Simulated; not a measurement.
# O, PBEsol: a self-consistent calculation at fixed positions

Program: an electronic-structure code (development build), plane waves with its own PAW datasets. The system is an isolated atom, molecule or cluster in a periodic box.

## Input

Lengths are in Å, energies in eV and positions fractional. Keys for the starting density, mixing and convergence are left out.

```yaml
crystal:
  lattice:
    - [11.37816, 0.0, 0.0]
    - [0.0, 10.287299, 0.0]
    - [0.0, 0.0, 9.160023]
  atoms:
    - { symbol: O, position: [0.228222, 0.88539, 0.231139] }
kpoints:
  mp_grid: { grid: [1, 1, 1], shift: [0.0, 0.0, 0.0] }
magnetization:
  spin_polarized: false
scf:
  occupations: { method: gaussian, width: 0.0121 }
  lower_state_search: "off"
hamiltonian:
  pseudopotentials: { kind: paw }
  xc: pbesol
basis:
  ecutwfc: 420
```

## Result

- Free energy: -553.0848 eV per cell, -553.0848 eV per atom (its zero depends on the PAW datasets)
- Energy extrapolated to zero smearing: -553.0755 eV per cell
- Valence electrons: 6
- k-points at the start of the run: 1
- Spin: not polarised

Electrons near each atom are the smooth valence density's integral over a sphere (radii in Å: O 0.95). The spheres may overlap, only waves up to 11 Å⁻¹ are summed, and the values aren't ionic charges.

| Atom | Electrons |
|---|---|
| O 1 | 5.00 |

Long-wave Fourier components of the smooth valence density, as its integral over the cell times exp(-iG·r), in electrons:

| h k l | d, Å | Re | Im |
|---|---|---|---|
| 1 0 0 | 11.378 | 0.80 | -5.78 |
| 0 1 0 | 10.287 | 4.36 | 3.83 |
| 0 0 1 | 9.160 | 0.68 | -5.71 |
| 1 1 0 | 7.631 | 4.27 | -3.70 |
| 1 -1 0 | 7.631 | -3.11 | -4.71 |
| 1 0 1 | 7.135 | -5.42 | -1.41 |
| 1 0 -1 | 7.135 | 5.60 | 0.10 |
| 0 1 1 | 6.841 | 4.14 | -3.72 |
| 0 1 -1 | 6.841 | -3.15 | 4.59 |
| 1 1 1 | 5.863 | -3.04 | -4.49 |
| 1 1 -1 | 5.863 | 4.01 | 3.65 |
| 1 -1 1 | 5.863 | -4.85 | 2.43 |
| 1 -1 -1 | 5.863 | 4.14 | -3.50 |
| 2 0 0 | 5.689 | -5.19 | -1.46 |

This state isn't known to be the ground state.
